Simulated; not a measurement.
# F6PdZnBe, PBE: a self-consistent calculation at fixed positions

Program: an electronic-structure code (development build), plane waves with its own PAW datasets. The cell is a crystal's, with a point defect. It was generated, and needn't be a real material.

## Input

Lengths are in Å, energies in eV and positions fractional. Keys for the starting density, mixing and convergence are left out.

```yaml
crystal:
  lattice:
    - [2.599338, 4.50726, -0.043779]
    - [-2.605854, 4.511022, -0.08843]
    - [0.043336, -3.076462, 4.938373]
  atoms:
    - { symbol: F, position: [0.241691, 0.640819, 0.782103] }
    - { symbol: F, position: [0.939314, 0.225686, 0.770726] }
    - { symbol: F, position: [0.62402, 0.916572, 0.78571] }
    - { symbol: F, position: [0.742846, 0.396238, 0.233534] }
    - { symbol: F, position: [0.079377, 0.741006, 0.224073] }
    - { symbol: F, position: [0.380615, 0.076789, 0.211437] }
    - { symbol: Pd, position: [0.02332, 0.970916, 0.996616] }
    - { symbol: Zn, position: [0.502951, 0.512261, 0.5168] }
    - { symbol: Be, position: [0.290307, 0.390659, 0.957783] }
kpoints:
  mp_grid: { grid: [4, 4, 4], shift: [0.0, 0.0, 0.5] }
magnetization:
  spin_polarized: false
scf:
  occupations: { method: cold, width: 0.0157 }
  lower_state_search: "off"
hamiltonian:
  pseudopotentials: { kind: paw }
  xc: pbe
basis:
  ecutwfc: 420
```

## Result

- Free energy: -15231.1807 eV per cell, -1692.3534 eV per atom (its zero depends on the PAW datasets)
- Energy extrapolated to zero smearing: -15231.1807 eV per cell
- Valence electrons: 74
- k-points at the start of the run: 32
- Spin: not polarised

Electrons near each atom are the smooth valence density's integral over a sphere (radii in Å: F 0.96, Pd 1.40, Zn 1.40, Be 1.31). The spheres may overlap, only waves up to 11 Å⁻¹ are summed, and the values aren't ionic charges.

| Atom | Electrons |
|---|---|
| F 1 | 6.84 |
| F 2 | 6.67 |
| F 3 | 6.71 |
| F 4 | 6.64 |
| F 5 | 6.69 |
| F 6 | 6.71 |
| Pd 7 | 18.26 |
| Zn 8 | 10.91 |
| Be 9 | 1.51 |

Long-wave Fourier components of the smooth valence density, as its integral over the cell times exp(-iG·r), in electrons:

| h k l | d, Å | Re | Im |
|---|---|---|---|
| 0 0 1 | 4.892 | 12.5 | 1.42 |
| 1 1 -1 | 4.345 | 4.81 | 0.36 |
| 1 0 0 | 4.307 | 6.48 | -3.04 |
| 0 1 0 | 4.276 | 6.28 | 4.19 |
| 0 1 -1 | 3.893 | 25.3 | 0.73 |
| 1 0 -1 | 3.839 | 23.1 | -3.80 |
| 1 1 0 | 3.792 | 24.5 | -0.28 |
| 1 1 -2 | 2.887 | 17.5 | 0.80 |
| 1 0 1 | 2.845 | 17.5 | -2.42 |
| 0 1 1 | 2.806 | 17.8 | 3.21 |
| 1 2 -1 | 2.604 | 5.13 | 0.73 |
| 1 -1 0 | 2.602 | 3.88 | -3.11 |
| 2 1 -1 | 2.601 | 0.52 | -1.34 |
| 0 1 -2 | 2.494 | 1.99 | -0.02 |

This state isn't known to be the ground state.
